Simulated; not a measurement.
# BaSnAg2S4, PBE: a self-consistent calculation at fixed positions

Program: an electronic-structure code (development build), plane waves with its own PAW datasets. The cell is strained, with displaced atoms. It was generated, and needn't be a real material.

## Input

Lengths are in Å, energies in eV and positions fractional. Keys for the starting density, mixing and convergence are left out.

```yaml
crystal:
  lattice:
    - [-3.517551, 4.059572, 3.504285]
    - [3.471614, -4.063383, 3.461031]
    - [3.791597, 4.304005, -3.508797]
  atoms:
    - { symbol: Ba, position: [0.036598, 0.011362, 0.993866] }
    - { symbol: Sn, position: [0.47995, 0.011431, 0.474921] }
    - { symbol: Ag, position: [0.163797, 0.473616, 0.753305] }
    - { symbol: Ag, position: [0.811665, 0.540139, 0.320895] }
    - { symbol: S, position: [0.568811, 0.414121, 0.535187] }
    - { symbol: S, position: [0.795802, 0.981362, 0.459137] }
    - { symbol: S, position: [0.453044, 0.975374, 0.87469] }
    - { symbol: S, position: [0.10121, 0.554431, 0.090434] }
kpoints:
  mp_grid: { grid: [4, 4, 3], shift: [0.0, 0.5, 0.5] }
magnetization:
  spin_polarized: false
scf:
  occupations: { method: fermi_dirac }
  lower_state_search: "off"
hamiltonian:
  pseudopotentials: { kind: paw }
  xc: pbe
basis:
  ecutwfc: 420
```

## Result

- Free energy: -30766.9783 eV per cell, -3845.8723 eV per atom (its zero depends on the PAW datasets)
- Energy extrapolated to zero smearing: -30766.9758 eV per cell
- Valence electrons: 86
- k-points at the start of the run: 24
- Spin: not polarised

Electrons near each atom are the smooth valence density's integral over a sphere (radii in Å: Ba 1.40, Sn 1.40, Ag 1.40, S 1.32). The spheres may overlap, only waves up to 11 Å⁻¹ are summed, and the values aren't ionic charges.

| Atom | Electrons |
|---|---|
| Ba 1 | 7.33 |
| Sn 2 | 12.55 |
| Ag 3 | 18.08 |
| Ag 4 | 17.98 |
| S 5 | 5.45 |
| S 6 | 5.55 |
| S 7 | 5.19 |
| S 8 | 5.38 |

Long-wave Fourier components of the smooth valence density, as the integral over the cell of the density times exp(-iG·r), in electrons:

| h k l | d, Å | Re | Im |
|---|---|---|---|
| 0 0 1 | 5.662 | -13.2 | 0.79 |
| 0 1 -1 | 5.350 | -6.21 | 1.86 |
| 1 0 0 | 5.347 | 6.29 | 0.52 |
| 1 -1 0 | 5.305 | -17.5 | -3.12 |
| 1 0 -1 | 5.056 | -10.1 | -14.7 |
| 0 1 0 | 4.990 | -13.4 | 0.55 |
| 1 -1 1 | 4.175 | -19.0 | 5.43 |
| 1 -1 -1 | 3.626 | 29.6 | 10.0 |
| 1 1 -1 | 3.482 | 26.4 | 2.45 |
| 0 1 -2 | 3.295 | 35.4 | -2.09 |
| 1 0 1 | 3.276 | 34.9 | -12.0 |
| 2 -1 0 | 3.149 | 28.7 | 13.2 |
| 1 -2 1 | 3.134 | 35.6 | -7.45 |
| 1 0 -2 | 3.077 | -4.71 | 5.87 |

This state isn't known to be the ground state.
